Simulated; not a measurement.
# Al4Ag4, PBE: a self-consistent calculation at fixed positions

Program: an electronic-structure code (development build), plane waves with its own PAW datasets. The cell is strained, with displaced atoms. It was generated, and needn't be a real material.

## Input

Lengths are in Å, energies in eV and positions fractional. Keys for the starting density, mixing and convergence are left out.

```yaml
crystal:
  lattice:
    - [4.428754, 2.386331, -0.017178]
    - [-1.484671, 2.400914, -0.075506]
    - [1.564085, 0.583571, 8.817749]
  atoms:
    - { symbol: Al, position: [0.119148, 0.48941, 0.115669] }
    - { symbol: Al, position: [0.637997, 0.036928, 0.119616] }
    - { symbol: Al, position: [0.380793, 0.974986, 0.875203] }
    - { symbol: Al, position: [0.889389, 0.50767, 0.878819] }
    - { symbol: Ag, position: [0.126376, 0.995649, 0.639546] }
    - { symbol: Ag, position: [0.630794, 0.472278, 0.6369] }
    - { symbol: Ag, position: [0.376099, 0.513719, 0.360985] }
    - { symbol: Ag, position: [0.893028, 0.010434, 0.36216] }
kpoints:
  mp_grid: { grid: [4, 6, 2], shift: [0.5, 0.0, 0.5] }
magnetization:
  spin_polarized: false
scf:
  occupations: { method: fermi_dirac }
  lower_state_search: "off"
hamiltonian:
  pseudopotentials: { kind: paw }
  xc: pbe
basis:
  ecutwfc: 420
```

## Result

- Free energy: -32512.1523 eV per cell, -4064.0190 eV per atom (its zero depends on the PAW datasets)
- Energy extrapolated to zero smearing: -32512.1158 eV per cell
- Valence electrons: 88
- k-points at the start of the run: 24
- Spin: not polarised

Electrons near each atom are the smooth valence density's integral over a sphere (radii in Å: Al 1.40, Ag 1.40). The spheres may overlap, only waves up to 11 Å⁻¹ are summed, and the values aren't ionic charges.

| Atom | Electrons |
|---|---|
| Al 1 | 2.30 |
| Al 2 | 2.27 |
| Al 3 | 2.29 |
| Al 4 | 2.32 |
| Ag 5 | 18.24 |
| Ag 6 | 18.23 |
| Ag 7 | 18.21 |
| Ag 8 | 18.23 |

Long-wave Fourier components of the smooth valence density, as its integral over the cell times exp(-iG·r), in electrons:

| h k l | d, Å | Re | Im |
|---|---|---|---|
| 0 0 1 | 8.814 | -39.2 | 0.09 |
| 1 0 0 | 4.942 | 1.67 | -0.90 |
| 1 0 1 | 4.680 | -1.62 | -0.03 |
| 0 0 2 | 4.407 | -9.97 | 0.01 |
| 1 0 -1 | 4.016 | 0.27 | 0.88 |
| 1 0 2 | 3.625 | 1.25 | 1.36 |
| 1 0 -2 | 3.032 | -1.65 | -0.12 |
| 0 0 3 | 2.938 | 41.8 | 0.01 |
| 0 1 0 | 2.815 | 0.17 | -1.55 |
| 1 0 3 | 2.749 | 0.25 | -1.77 |
| 0 1 -1 | 2.724 | -1.43 | 0.64 |
| 0 1 1 | 2.641 | 1.28 | 1.21 |
| 1 -1 0 | 2.499 | 27.8 | -1.48 |
| 2 0 1 | 2.497 | 31.4 | -2.49 |

This state isn't known to be the ground state.
